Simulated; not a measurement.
# O9C3Ca2Na2, PBE: a self-consistent calculation at fixed positions

Program: an electronic-structure code (development build), plane waves with its own PAW datasets. The cell is strained, with displaced atoms. It was generated, and needn't be a real material.

## Input

Lengths are in Å, energies in eV and positions fractional. Keys for the starting density, mixing and convergence are left out.

```yaml
crystal:
  lattice:
    - [-4.983803, 0.111539, -0.160613]
    - [0.239262, -5.431744, 3.570915]
    - [-0.009031, 5.360411, 3.460138]
  atoms:
    - { symbol: O, position: [0.498898, 0.881229, 0.268357] }
    - { symbol: O, position: [0.501434, 0.267262, 0.857304] }
    - { symbol: O, position: [0.259619, 0.86808, 0.575591] }
    - { symbol: O, position: [0.70277, 0.566234, 0.870726] }
    - { symbol: O, position: [0.747758, 0.88271, 0.569362] }
    - { symbol: O, position: [0.256502, 0.573757, 0.873741] }
    - { symbol: C, position: [0.493799, 0.879914, 0.47676] }
    - { symbol: C, position: [0.491668, 0.454395, 0.886642] }
    - { symbol: O, position: [0.000509, 0.042636, 0.047147] }
    - { symbol: O, position: [0.013418, 0.215194, 0.427659] }
    - { symbol: O, position: [0.989956, 0.429327, 0.239317] }
    - { symbol: C, position: [0.013663, 0.200385, 0.206486] }
    - { symbol: Ca, position: [0.994861, 0.222548, 0.77662] }
    - { symbol: Ca, position: [0.99896, 0.779446, 0.200224] }
    - { symbol: Na, position: [0.513654, 0.949026, 0.933125] }
    - { symbol: Na, position: [0.010396, 0.611074, 0.619187] }
kpoints:
  mp_grid: { grid: [4, 3, 3], shift: [0.0, 0.5, 0.0] }
magnetization:
  spin_polarized: false
scf:
  occupations: { method: fermi_dirac }
  lower_state_search: "off"
hamiltonian:
  pseudopotentials: { kind: paw }
  xc: pbe
basis:
  ecutwfc: 420
```

## Result

- Free energy: -12473.0352 eV per cell, -779.5647 eV per atom (its zero depends on the PAW datasets)
- Energy extrapolated to zero smearing: -12473.0352 eV per cell
- Valence electrons: 104
- k-points at the start of the run: 19
- Spin: not polarised

Electrons near each atom are the smooth valence density's integral over a sphere (radii in Å: O 0.95, C 1.06, Ca 1.40, Na 1.40). The spheres may overlap, only waves up to 11 Å⁻¹ are summed, and the values aren't ionic charges.

| Atom | Electrons |
|---|---|
| O 1 | 5.88 |
| O 2 | 6.17 |
| O 3 | 5.90 |
| O 4 | 6.03 |
| O 5 | 5.84 |
| O 6 | 5.79 |
| C 7 | 5.24 |
| C 8 | 6.12 |
| O 9 | 6.27 |
| O 10 | 5.88 |
| O 11 | 5.79 |
| C 12 | 6.07 |
| Ca 13 | 8.60 |
| Ca 14 | 8.55 |
| Na 15 | 8.36 |
| Na 16 | 8.69 |

Long-wave Fourier components of the smooth valence density, as the integral over the cell of the density times exp(-iG·r), in electrons:

| h k l | d, Å | Re | Im |
|---|---|---|---|
| 0 1 0 | 5.932 | 7.34 | 7.60 |
| 0 0 1 | 5.834 | 6.55 | 9.73 |
| 0 1 -1 | 5.391 | -8.23 | 1.55 |
| 1 0 0 | 4.972 | 15.8 | -0.45 |
| 1 -1 0 | 3.967 | -9.90 | 10.2 |
| 1 0 -1 | 3.840 | -10.4 | 11.6 |
| 1 -1 1 | 3.739 | 10.4 | -1.83 |
| 1 0 1 | 3.731 | -10.2 | -9.45 |
| 1 1 0 | 3.671 | -8.73 | -7.71 |
| 1 1 -1 | 3.577 | 12.1 | 0.23 |
| 0 1 1 | 3.510 | 0.46 | -15.0 |
| 0 2 -1 | 3.223 | -1.15 | -9.82 |
| 0 1 -2 | 3.176 | -2.70 | 12.1 |
| 0 2 0 | 2.966 | 0.64 | 6.22 |

This state isn't known to be the ground state.
